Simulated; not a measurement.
# Sr2NBr, revPBE: a self-consistent calculation at fixed positions

Program: an electronic-structure code (development build), plane waves with its own PAW datasets. The cell is strained, with displaced atoms. It was generated, and needn't be a real material.

## Input

Lengths are in Å, energies in eV and positions fractional. Keys for the starting density, mixing and convergence are left out.

```yaml
crystal:
  lattice:
    - [4.015096, 0.048084, -0.061075]
    - [-1.965906, 3.390688, 0.043142]
    - [-0.140818, -2.249542, 7.237242]
  atoms:
    - { symbol: Sr, position: [0.216984, 0.454455, 0.685098] }
    - { symbol: Sr, position: [0.769293, 0.55808, 0.321558] }
    - { symbol: "N", position: [0.51483, 0.012059, 0.490277] }
    - { symbol: Br, position: [0.964898, 0.996278, 0.992743] }
kpoints:
  mp_grid: { grid: [5, 6, 3], shift: [0.0, 0.0, 0.0] }
magnetization:
  spin_polarized: false
scf:
  occupations: { method: tetrahedron }
  lower_state_search: "off"
hamiltonian:
  pseudopotentials: { kind: paw }
  xc: revpbe
basis:
  ecutwfc: 420
```

## Result

- Free energy: -10275.8103 eV per cell, -2568.9526 eV per atom (its zero depends on the PAW datasets)
- Valence electrons: 32
- k-points at the start of the run: 46
- Spin: not polarised

Electrons near each atom are the smooth valence density's integral over a sphere (radii in Å: Sr 1.40, N 1.02, Br 1.40). The spheres may overlap, only waves up to 11 Å⁻¹ are summed, and the values aren't ionic charges.

| Atom | Electrons |
|---|---|
| Sr 1 | 8.10 |
| Sr 2 | 8.13 |
| N 3 | 4.67 |
| Br 4 | 6.16 |

Long-wave Fourier components of the smooth valence density, as the integral over the cell of the density times exp(-iG·r), in electrons:

| h k l | d, Å | Re | Im |
|---|---|---|---|
| 0 0 1 | 7.243 | -5.94 | 0.11 |
| 0 0 2 | 3.622 | 0.59 | 1.19 |
| 1 0 0 | 3.440 | 1.28 | 1.27 |
| 1 -1 0 | 3.397 | 1.20 | 0.92 |
| 0 1 -1 | 3.368 | 0.66 | 0.45 |
| 1 0 -1 | 3.351 | -2.82 | -0.64 |
| 0 1 0 | 3.264 | -2.54 | 0.18 |
| 1 -1 1 | 3.237 | -2.79 | 0.37 |
| 1 -1 -1 | 2.937 | 13.8 | 0.92 |
| 1 0 1 | 2.910 | 13.6 | 0.75 |
| 0 1 -2 | 2.880 | 13.7 | -0.86 |
| 1 0 -2 | 2.755 | 4.57 | 1.43 |
| 0 1 1 | 2.695 | 4.71 | -0.12 |
| 1 -1 2 | 2.650 | 4.12 | 0.52 |

This state isn't known to be the ground state.
